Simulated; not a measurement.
# N2SbTh2, r2SCAN: a self-consistent calculation at fixed positions

Program: an electronic-structure code (development build), plane waves with its own PAW datasets. The cell is strained, with displaced atoms. It was generated, and needn't be a real material.

## Input

Lengths are in Å, energies in eV and positions fractional. Keys for the starting density, mixing and convergence are left out.

```yaml
crystal:
  lattice:
    - [0.002192, 4.079403, -0.013743]
    - [4.087985, 0.002192, 0.002833]
    - [2.040341, 2.063826, -6.875826]
  atoms:
    - { symbol: "N", position: [0.231414, 0.787271, 0.47177] }
    - { symbol: "N", position: [0.720176, 0.226694, 0.51437] }
    - { symbol: Sb, position: [0.046338, 0.031375, 0.986606] }
    - { symbol: Th, position: [0.370098, 0.327883, 0.308361] }
    - { symbol: Th, position: [0.677357, 0.65344, 0.691621] }
kpoints:
  mp_grid: { grid: [5, 5, 3], shift: [0.5, 0.5, 0.0] }
magnetization:
  spin_polarized: false
scf:
  occupations: { method: gaussian, width: 0.0372 }
  lower_state_search: "off"
hamiltonian:
  pseudopotentials: { kind: paw }
  xc: r2scan
basis:
  ecutwfc: 500
```

## Result

- Free energy: -33765.3876 eV per cell, -6753.0775 eV per atom (its zero depends on the PAW datasets)
- Energy extrapolated to zero smearing: -33765.3847 eV per cell
- Valence electrons: 49
- k-points at the start of the run: 38
- Spin: not polarised

Electrons near each atom are the smooth valence density's integral over a sphere (radii in Å: N 1.02, Sb 1.40, Th 1.40). The spheres may overlap, only waves up to 11 Å⁻¹ are summed, and the values aren't ionic charges.

| Atom | Electrons |
|---|---|
| N 1 | 4.94 |
| N 2 | 4.91 |
| Sb 3 | 13.14 |
| Th 4 | 8.63 |
| Th 5 | 8.56 |

Long-wave Fourier components of the smooth valence density, as its integral over the cell times exp(-iG·r), in electrons:

| h k l | d, Å | Re | Im |
|---|---|---|---|
| 0 0 1 | 6.870 | -2.94 | 0.70 |
| 0 1 0 | 3.920 | 6.16 | -2.58 |
| 1 0 1 | 3.918 | 3.25 | -1.40 |
| 0 1 1 | 3.917 | 3.16 | -1.65 |
| 1 0 0 | 3.904 | 3.48 | -2.18 |
| 0 0 2 | 3.435 | 10.0 | 2.33 |
| 1 0 2 | 3.057 | 18.3 | -1.86 |
| 0 1 -1 | 3.052 | 14.1 | -1.85 |
| 0 1 2 | 3.048 | 16.0 | 0.17 |
| 1 0 -1 | 3.036 | 17.2 | -4.31 |
| 1 1 1 | 2.889 | 8.21 | -5.08 |
| 1 -1 0 | 2.886 | 8.83 | -3.62 |
| 1 1 2 | 2.667 | 11.9 | -1.10 |
| 1 -1 1 | 2.666 | 11.5 | 1.91 |

This state isn't known to be the ground state.
